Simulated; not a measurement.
# SiH4, a composed functional: a self-consistent calculation at fixed positions

Program: an electronic-structure code (development build), plane waves with its own PAW datasets. The system is an isolated atom, molecule or cluster in a periodic box.

## Input

Lengths are in Å, energies in eV and positions fractional. Keys for the starting density, mixing and convergence are left out.

```yaml
crystal:
  lattice:
    - [12.86386, 0.0, 0.0]
    - [0.0, 12.699355, 0.0]
    - [0.0, 0.0, 12.777197]
  atoms:
    - { symbol: Si, position: [0.513875182, 0.527131057, 0.516813467] }
    - { symbol: H, position: [0.536539513, 0.547085295, 0.415918098] }
    - { symbol: H, position: [0.413116072, 0.571686917, 0.54076446] }
    - { symbol: H, position: [0.510355665, 0.418467516, 0.539478941] }
    - { symbol: H, position: [0.586883928, 0.581532484, 0.584081902] }
kpoints:
  mp_grid: { grid: [1, 1, 1], shift: [0.0, 0.0, 0.0] }
magnetization:
  spin_polarized: false
scf:
  occupations: { method: fermi_dirac }
  lower_state_search: "off"
hamiltonian:
  pseudopotentials: { kind: paw }
  xc:
    exchange: { pbe: { weight: 1.0, kappa: 0.63, mu: 0.1354 } }
    correlation: { pbe: { weight: 1.0, beta: 0.0808 } }
basis:
  ecutwfc: 420
```

## Result

- Free energy: -680.6437 eV per cell, -136.1287 eV per atom (its zero depends on the PAW datasets)
- Energy extrapolated to zero smearing: -680.6437 eV per cell
- Valence electrons: 8
- k-points at the start of the run: 1
- Spin: not polarised

Electrons near each atom are the smooth valence density's integral over a sphere (radii in Å: Si 1.40, H 0.66). The spheres may overlap, only waves up to 11 Å⁻¹ are summed, and the values aren't ionic charges.

| Atom | Electrons |
|---|---|
| Si 1 | 4.34 |
| H 2 | 0.80 |
| H 3 | 0.73 |
| H 4 | 0.75 |
| H 5 | 0.73 |

Long-wave Fourier components of the smooth valence density, as its integral over the cell times exp(-iG·r), in electrons:

| h k l | d, Å | Re | Im |
|---|---|---|---|
| 1 0 0 | 12.864 | -7.31 | 0.60 |
| 0 0 1 | 12.777 | -7.29 | 0.90 |
| 0 1 0 | 12.699 | -7.19 | 1.36 |
| 1 0 1 | 9.065 | 6.60 | -1.24 |
| 1 0 -1 | 9.065 | 6.73 | 0.27 |
| 1 1 0 | 9.037 | 6.47 | -1.69 |
| 1 -1 0 | 9.037 | 6.69 | 0.61 |
| 0 1 1 | 9.007 | 6.40 | -1.94 |
| 0 1 -1 | 9.007 | 6.70 | -0.44 |
| 1 1 1 | 7.378 | -5.78 | 2.04 |
| 1 1 -1 | 7.378 | -6.07 | 0.84 |
| 1 -1 1 | 7.378 | -6.13 | 0.10 |
| 1 -1 -1 | 7.378 | -6.01 | -1.24 |
| 2 0 0 | 6.432 | 5.55 | -1.05 |

This state isn't known to be the ground state.
